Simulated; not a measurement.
# C2H2, r2SCAN: a self-consistent calculation at fixed positions

Program: an electronic-structure code (development build), plane waves with its own PAW datasets. The system is an isolated atom, molecule or cluster in a periodic box.

## Input

Lengths are in Å, energies in eV and positions fractional. Keys for the starting density, mixing and convergence are left out.

```yaml
crystal:
  lattice:
    - [11.374197, 0.0, 0.0]
    - [0.0, 9.932296, 0.0]
    - [0.0, 0.0, 12.521658]
  atoms:
    - { symbol: C, position: [0.473529066, 0.496506837, 0.535929833] }
    - { symbol: C, position: [0.528057177, 0.499560566, 0.457251546] }
    - { symbol: H, position: [0.425740503, 0.487546516, 0.613273547] }
    - { symbol: H, position: [0.574259497, 0.512453484, 0.386726453] }
kpoints:
  mp_grid: { grid: [1, 1, 1], shift: [0.0, 0.0, 0.0] }
magnetization:
  spin_polarized: false
scf:
  occupations: { method: fixed }
  lower_state_search: "off"
hamiltonian:
  pseudopotentials: { kind: paw }
  xc: r2scan
basis:
  ecutwfc: 500
```

## Result

- Free energy: -532.6734 eV per cell, -133.1684 eV per atom (its zero depends on the PAW datasets)
- Valence electrons: 10
- k-points at the start of the run: 1
- Spin: not polarised

Electrons near each atom are the smooth valence density's integral over a sphere (radii in Å: C 1.06, H 0.66). The spheres may overlap, only waves up to 11 Å⁻¹ are summed, and the values aren't ionic charges.

| Atom | Electrons |
|---|---|
| C 1 | 4.57 |
| C 2 | 4.66 |
| H 3 | 0.80 |
| H 4 | 0.90 |

Long-wave Fourier components of the smooth valence density, as its integral over the cell times exp(-iG·r), in electrons:

| h k l | d, Å | Re | Im |
|---|---|---|---|
| 0 0 1 | 12.522 | -9.06 | -0.17 |
| 1 0 0 | 11.374 | -9.32 | 0.04 |
| 0 1 0 | 9.932 | -9.46 | -0.10 |
| 1 0 1 | 8.419 | 9.21 | 0.13 |
| 1 0 -1 | 8.419 | 7.73 | -0.19 |
| 0 1 1 | 7.782 | 8.66 | 0.25 |
| 0 1 -1 | 7.782 | 8.49 | -0.07 |
| 1 1 0 | 7.481 | 8.77 | 0.05 |
| 1 -1 0 | 7.481 | 8.88 | -0.13 |
| 1 1 1 | 6.422 | -8.75 | -0.21 |
| 1 1 -1 | 6.422 | -7.18 | 0.10 |
| 1 -1 1 | 6.422 | -8.70 | -0.03 |
| 1 -1 -1 | 6.422 | -7.44 | 0.27 |
| 0 0 2 | 6.261 | 6.70 | 0.28 |

This state isn't known to be the ground state.
